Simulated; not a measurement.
# GaMn2Co, r2SCAN: a self-consistent calculation at fixed positions

Program: an electronic-structure code (development build), plane waves with its own PAW datasets. The cell is a known structure type with other elements put in, at an estimated volume. It was generated, and needn't be a real material.

## Input

Lengths are in Å, energies in eV and positions fractional. Keys for the starting density, mixing and convergence are left out.

```yaml
crystal:
  lattice:
    - [0.0, 2.927305, 2.927305]
    - [2.927305, 0.0, 2.927305]
    - [2.927305, 2.927305, 0.0]
  atoms:
    - { symbol: Ga, position: [0.5, 0.5, 0.5] }
    - { symbol: Mn, position: [0.25, 0.25, 0.25] }
    - { symbol: Mn, position: [0.75, 0.75, 0.75] }
    - { symbol: Co, position: [0.0, 0.0, 0.0] }
kpoints:
  mp_grid: { grid: [5, 5, 5], shift: [0.0, 0.0, 0.0] }
magnetization:
  spin_polarized: false
scf:
  occupations: { method: gaussian, width: 0.0594 }
  lower_state_search: "off"
hamiltonian:
  pseudopotentials: { kind: paw }
  xc: r2scan
basis:
  ecutwfc: 500
```

## Result

- Free energy: -16727.3687 eV per cell, -4181.8422 eV per atom (its zero depends on the PAW datasets)
- Energy extrapolated to zero smearing: -16727.3557 eV per cell
- Valence electrons: 60
- k-points at the start of the run: 10
- Spin: not polarised

Electrons near each atom are the smooth valence density's integral over a sphere (radii in Å: Ga 1.40, Mn 1.40, Co 1.39). The spheres may overlap, only waves up to 11 Å⁻¹ are summed, and the values aren't ionic charges.

| Atom | Electrons |
|---|---|
| Ga 1 | 12.55 |
| Mn 2 | 14.84 |
| Mn 3 | 14.84 |
| Co 4 | 16.88 |

Long-wave Fourier components of the smooth valence density, as the integral over the cell of the density times exp(-iG·r), in electrons:

| h k l | d, Å | Re | Im |
|---|---|---|---|
| 0 0 1 | 3.380 | 3.66 | 0.00 |
| 0 1 0 | 3.380 | 3.66 | 0.00 |
| 1 0 0 | 3.380 | 3.66 | 0.00 |
| 1 1 1 | 3.380 | 3.66 | 0.00 |
| 0 1 1 | 2.927 | 0.94 | 0.00 |
| 1 0 1 | 2.927 | 0.94 | 0.00 |
| 1 1 0 | 2.927 | 0.94 | 0.00 |
| 0 1 -1 | 2.070 | 32.3 | 0.00 |
| 1 0 -1 | 2.070 | 32.3 | 0.00 |
| 1 1 2 | 2.070 | 32.3 | 0.00 |
| 1 2 1 | 2.070 | 32.3 | 0.00 |
| 1 -1 0 | 2.070 | 32.3 | 0.00 |
| 2 1 1 | 2.070 | 32.3 | 0.00 |
| 0 1 2 | 1.765 | 2.22 | 0.00 |

This state isn't known to be the ground state. Spin polarisation was switched off, and a magnetic state may lie much lower.
